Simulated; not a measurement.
# V4O6, r2SCAN: a self-consistent calculation at fixed positions

Program: an electronic-structure code (development build), plane waves with its own PAW datasets. The cell is strained, with displaced atoms. It was generated, and needn't be a real material.

## Input

Lengths are in Å, energies in eV and positions fractional. Keys for the starting density, mixing and convergence are left out.

```yaml
crystal:
  lattice:
    - [5.50954124, 0.0859161, -0.01173235]
    - [3.32176401, 4.57323017, 0.01786569]
    - [3.26936396, 1.75247797, 3.92700397]
  atoms:
    - { symbol: V, position: [0.11448599, 0.09401106, 0.07537277], spin: 2.0 }
    - { symbol: V, position: [0.39853066, 0.39813417, 0.39460487], spin: 2.0 }
    - { symbol: V, position: [0.8564762, 0.92151826, 0.91950212], spin: 2.0 }
    - { symbol: V, position: [0.63987612, 0.55540827, 0.61509556], spin: 2.0 }
    - { symbol: O, position: [0.71079254, 0.78916601, 0.25021778] }
    - { symbol: O, position: [0.23804651, 0.67624533, 0.81409899] }
    - { symbol: O, position: [0.82677613, 0.22776607, 0.70559814] }
    - { symbol: O, position: [0.32358074, 0.21188144, 0.70680106] }
    - { symbol: O, position: [0.72666978, 0.31323893, 0.17718236] }
    - { symbol: O, position: [0.17244336, 0.71805343, 0.35534987] }
kpoints:
  mp_grid: { grid: [5, 4, 5], shift: [0.5, 0.5, 0.5] }
magnetization:
  spin_polarized: true
scf:
  occupations: { method: fermi_dirac }
hamiltonian:
  pseudopotentials: { kind: paw }
  xc: r2scan
basis:
  ecutwfc: 500
```

## Result

- Free energy: -15043.4038 eV per cell, -1504.3404 eV per atom (its zero depends on the PAW datasets)
- Energy extrapolated to zero smearing: -15043.3557 eV per cell
- Valence electrons: 88
- k-points at the start of the run: 50
- Spin: collinear
- Total spin moment of the cell: about -0.2 μB

Electrons near each atom are the smooth valence density's integral over a sphere (radii in Å: V 1.40, O 0.95). The spheres may overlap, only waves up to 11 Å⁻¹ are summed, and the values aren't ionic charges. The spin moments are the program's own, from other spheres that don't overlap.

| Atom | Electrons | Spin moment, μB |
|---|---|---|
| V 1 | 15.93 | -0.95 |
| V 2 | 19.78 | -0.23 |
| V 3 | 18.74 | 0.36 |
| V 4 | 17.13 | 0.66 |
| O 5 | 7.07 | -0.04 |
| O 6 | 6.04 | -0.06 |
| O 7 | 7.27 | -0.04 |
| O 8 | 7.31 | 0.04 |
| O 9 | 6.56 | 0.05 |
| O 10 | 6.47 | 0.05 |

Long-wave Fourier components of the smooth valence density, as the integral over the cell of the density times exp(-iG·r), in electrons:

| h k l | d, Å | Re | Im |
|---|---|---|---|
| 1 1 1 | 4.743 | 3.17 | -0.28 |
| 0 1 0 | 4.139 | -2.46 | -3.49 |
| 1 0 0 | 4.083 | 0.22 | 3.21 |
| 0 0 1 | 3.925 | 0.61 | 1.49 |
| 0 1 1 | 3.681 | 25.0 | 0.94 |
| 1 1 0 | 3.627 | 17.9 | 4.27 |
| 1 0 1 | 3.583 | 15.9 | 3.53 |
| 1 2 1 | 2.798 | -31.2 | -2.28 |
| 2 1 1 | 2.721 | -34.6 | 2.82 |
| 1 1 2 | 2.647 | -30.4 | 1.10 |
| 1 -1 0 | 2.495 | 20.2 | -1.83 |
| 1 0 -1 | 2.412 | 18.5 | 1.63 |
| 0 1 -1 | 2.406 | 19.1 | 0.18 |
| 2 2 1 | 2.384 | 2.25 | -1.39 |

This state isn't known to be the ground state.
